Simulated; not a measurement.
# Mo, a composed functional: a self-consistent calculation at fixed positions

Program: an electronic-structure code (development build), plane waves with its own PAW datasets. The system is an isolated atom, molecule or cluster in a periodic box.

## Input

Lengths are in Å, energies in eV and positions fractional. Keys for the starting density, mixing and convergence are left out.

```yaml
crystal:
  lattice:
    - [8.422303, 0.0, 0.0]
    - [0.0, 9.098334, 0.0]
    - [0.0, 0.0, 9.21713]
  atoms:
    - { symbol: Mo, position: [0.238562, 0.638042, 0.687073] }
kpoints:
  mp_grid: { grid: [1, 1, 1], shift: [0.0, 0.0, 0.0] }
magnetization:
  spin_polarized: false
scf:
  occupations: { method: fermi_dirac }
  lower_state_search: "off"
hamiltonian:
  pseudopotentials: { kind: paw }
  xc:
    exchange: { pbe: { weight: 1.0, kappa: 1.008, mu: 0.1505 } }
    correlation: { pbe: { weight: 1.0, beta: 0.0625 } }
basis:
  ecutwfc: 420
```

## Result

- Free energy: -4901.1051 eV per cell, -4901.1051 eV per atom (its zero depends on the PAW datasets)
- Energy extrapolated to zero smearing: -4900.6935 eV per cell
- Valence electrons: 14
- k-points at the start of the run: 1
- Spin: not polarised

Electrons near each atom are the smooth valence density's integral over a sphere (radii in Å: Mo 1.40). The spheres may overlap, only waves up to 11 Å⁻¹ are summed, and the values aren't ionic charges.

| Atom | Electrons |
|---|---|
| Mo 1 | 12.08 |

Long-wave Fourier components of the smooth valence density, as its integral over the cell times exp(-iG·r), in electrons:

| h k l | d, Å | Re | Im |
|---|---|---|---|
| 0 0 1 | 9.217 | -4.97 | 11.9 |
| 0 1 0 | 9.098 | -8.34 | 9.83 |
| 1 0 0 | 8.422 | 0.91 | -12.7 |
| 0 1 1 | 6.475 | -5.44 | -10.7 |
| 0 1 -1 | 6.475 | 11.4 | 3.63 |
| 1 0 1 | 6.218 | 10.6 | 5.32 |
| 1 0 -1 | 6.218 | -11.2 | 3.76 |
| 1 1 0 | 6.181 | 8.43 | 8.26 |
| 1 -1 0 | 6.181 | -9.53 | 6.97 |
| 1 1 1 | 5.133 | -10.2 | 4.30 |
| 1 1 -1 | 5.133 | 4.09 | -10.2 |
| 1 -1 1 | 5.133 | -2.58 | -10.7 |
| 1 -1 -1 | 5.133 | 9.44 | 5.71 |
| 0 0 2 | 4.609 | -7.39 | -7.47 |

This state isn't known to be the ground state.
